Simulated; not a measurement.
# PbK2S6, PBE: a self-consistent calculation at fixed positions

Program: an electronic-structure code (development build), plane waves with its own PAW datasets. The cell is a known structure type with other elements put in, then strained and with its atoms displaced. It was generated, and needn't be a real material.

## Input

Lengths are in Å, energies in eV and positions fractional. Keys for the starting density, mixing and convergence are left out.

```yaml
crystal:
  lattice:
    - [-0.337678, 4.875896, 5.025339]
    - [4.613983, -0.000475, 4.688135]
    - [4.650243, 4.574953, -0.036735]
  atoms:
    - { symbol: Pb, position: [0.040363, 0.965063, 0.006878] }
    - { symbol: K, position: [0.222127, 0.264898, 0.229525] }
    - { symbol: K, position: [0.764468, 0.723986, 0.764246] }
    - { symbol: S, position: [0.75472, 0.264342, 0.222866] }
    - { symbol: S, position: [0.26557, 0.74094, 0.23209] }
    - { symbol: S, position: [0.230947, 0.775644, 0.762535] }
    - { symbol: S, position: [0.744386, 0.194031, 0.766792] }
    - { symbol: S, position: [0.258992, 0.221795, 0.762152] }
    - { symbol: S, position: [0.760171, 0.746511, 0.244311] }
kpoints:
  mp_grid: { grid: [3, 4, 4], shift: [0.0, 0.0, 0.0] }
magnetization:
  spin_polarized: false
scf:
  occupations: { method: fermi_dirac }
  lower_state_search: "off"
hamiltonian:
  pseudopotentials: { kind: paw }
  xc: pbe
basis:
  ecutwfc: 420
```

## Result

- Free energy: -20388.6929 eV per cell, -2265.4103 eV per atom (its zero depends on the PAW datasets)
- Energy extrapolated to zero smearing: -20388.5324 eV per cell
- Valence electrons: 68
- k-points at the start of the run: 26
- Spin: not polarised

Electrons near each atom are the smooth valence density's integral over a sphere (radii in Å: Pb 1.40, K 1.40, S 1.32). The spheres may overlap, only waves up to 11 Å⁻¹ are summed, and the values aren't ionic charges.

| Atom | Electrons |
|---|---|
| Pb 1 | 12.97 |
| K 2 | 7.85 |
| K 3 | 7.85 |
| S 4 | 5.06 |
| S 5 | 5.42 |
| S 6 | 5.48 |
| S 7 | 5.00 |
| S 8 | 5.21 |
| S 9 | 5.09 |

Long-wave Fourier components of the smooth valence density, as its integral over the cell times exp(-iG·r), in electrons:

| h k l | d, Å | Re | Im |
|---|---|---|---|
| 1 0 0 | 5.917 | 13.2 | -2.80 |
| 0 0 1 | 5.440 | 15.4 | -0.40 |
| 0 1 0 | 5.396 | 11.4 | 2.72 |
| 1 1 1 | 5.391 | 9.50 | -1.24 |
| 1 1 0 | 4.858 | 5.19 | -1.01 |
| 0 1 1 | 4.784 | 5.15 | 4.25 |
| 1 0 1 | 4.712 | 5.25 | -3.53 |
| 1 0 -1 | 3.542 | 13.4 | -1.51 |
| 2 1 1 | 3.487 | 12.6 | -1.85 |
| 1 -1 0 | 3.462 | 12.2 | -4.40 |
| 1 2 1 | 3.288 | 12.2 | 4.93 |
| 0 1 -1 | 3.287 | 12.6 | -0.59 |
| 1 1 2 | 3.261 | 12.6 | -0.89 |
| 2 1 0 | 3.049 | 4.58 | -2.60 |

This state isn't known to be the ground state.
